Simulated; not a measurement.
# CuCoP2O7, r2SCAN +U: a self-consistent calculation at fixed positions

Program: an electronic-structure code (development build), plane waves with its own PAW datasets. The cell is a slab in vacuum. It was generated, and needn't be a real material.

## Input

Lengths are in Å, energies in eV and positions fractional. Keys for the starting density, mixing and convergence are left out.

```yaml
crystal:
  lattice:
    - [5.385394, 0.0, 0.0]
    - [-0.760565, -4.473277, 0.0]
    - [0.0, 0.0, 20.80485363]
  atoms:
    - { symbol: Cu, position: [0.130595, 0.897296, 0.57454339], spin: 1.0 }
    - { symbol: Co, position: [0.341467, 0.77255, 0.42462546], spin: -3.0 }
    - { symbol: P, position: [0.600673, 0.480759, 0.55383871], spin: 0.0 }
    - { symbol: P, position: [0.841154, 0.210653, 0.45313297], spin: 0.0 }
    - { symbol: O, position: [0.464813, 0.205993, 0.59144149], spin: 0.0 }
    - { symbol: O, position: [0.416909, 0.597308, 0.50533869], spin: 0.0 }
    - { symbol: O, position: [0.752977, 0.700225, 0.5834757], spin: 0.0 }
    - { symbol: O, position: [0.592666, 0.315706, 0.48385632], spin: 0.0 }
    - { symbol: O, position: [0.069394, 0.460457, 0.40855851], spin: 0.0 }
    - { symbol: O, position: [0.701601, 0.971019, 0.42392708], spin: 0.0 }
    - { symbol: O, position: [0.06422, 0.073756, 0.48851043], spin: 0.0 }
kpoints:
  mp_grid: { grid: [4, 4, 1], shift: [0.5, 0.0, 0.0] }
magnetization:
  spin_polarized: true
scf:
  occupations: { method: fermi_dirac }
hamiltonian:
  pseudopotentials: { kind: paw }
  xc: r2scan
  hubbard:
    projectors: all-electron-ortho-atomic
    sites:
      - { species: Co, l: d, u_eff: 4.87 }
      - { species: Cu, l: d, u_eff: 5.7 }
      - { species: O, l: p, u_eff: 2.43 }
efield:
  axis: 3
  dipole_correction: true
basis:
  ecutwfc: 500
```

## Result

- Free energy: -17245.1239 eV per cell, -1567.7385 eV per atom (its zero depends on the PAW datasets)
- Energy extrapolated to zero smearing: -17245.1170 eV per cell
- Valence electrons: 88
- k-points at the start of the run: 8
- Spin: collinear
- Total spin moment of the cell: about -4.0 μB

Electrons near each atom are the smooth valence density's integral over a sphere (radii in Å: Cu 1.40, Co 1.39, P 1.39, O 0.95). The spheres may overlap, only waves up to 11 Å⁻¹ are summed, and the values aren't ionic charges. The spin moments are the program's own, from other spheres that don't overlap.

| Atom | Electrons | Spin moment, μB |
|---|---|---|
| Cu 1 | 18.29 | -0.11 |
| Co 2 | 16.27 | -2.55 |
| P 3 | 10.31 | 0.00 |
| P 4 | 9.00 | 0.00 |
| O 5 | 5.87 | -0.02 |
| O 6 | 5.83 | -0.54 |
| O 7 | 6.13 | 0.00 |
| O 8 | 6.02 | -0.14 |
| O 9 | 5.73 | -0.05 |
| O 10 | 6.18 | -0.02 |
| O 11 | 5.83 | -0.03 |

Long-wave Fourier components of the smooth valence density, as its integral over the cell times exp(-iG·r), in electrons:

| h k l | d, Å | Re | Im |
|---|---|---|---|
| 0 0 1 | 20.805 | -79.4 | 0.48 |
| 0 0 2 | 10.402 | 56.2 | -0.58 |
| 0 0 3 | 6.935 | -25.5 | 0.05 |
| 1 0 0 | 5.309 | -3.28 | -15.0 |
| 0 0 4 | 5.201 | -4.20 | 1.12 |
| 1 0 1 | 5.144 | 2.75 | 15.8 |
| 1 0 -1 | 5.144 | 3.86 | 10.9 |
| 1 0 2 | 4.729 | -2.72 | -13.7 |
| 1 0 -2 | 4.729 | -4.07 | -3.87 |
| 0 1 0 | 4.473 | 11.6 | 16.4 |
| 0 1 1 | 4.373 | -9.73 | -10.1 |
| 0 1 -1 | 4.373 | -10.8 | -18.3 |
| 1 0 3 | 4.216 | 3.41 | 9.64 |
| 1 0 -3 | 4.216 | 3.68 | -4.69 |

This state isn't known to be the ground state.
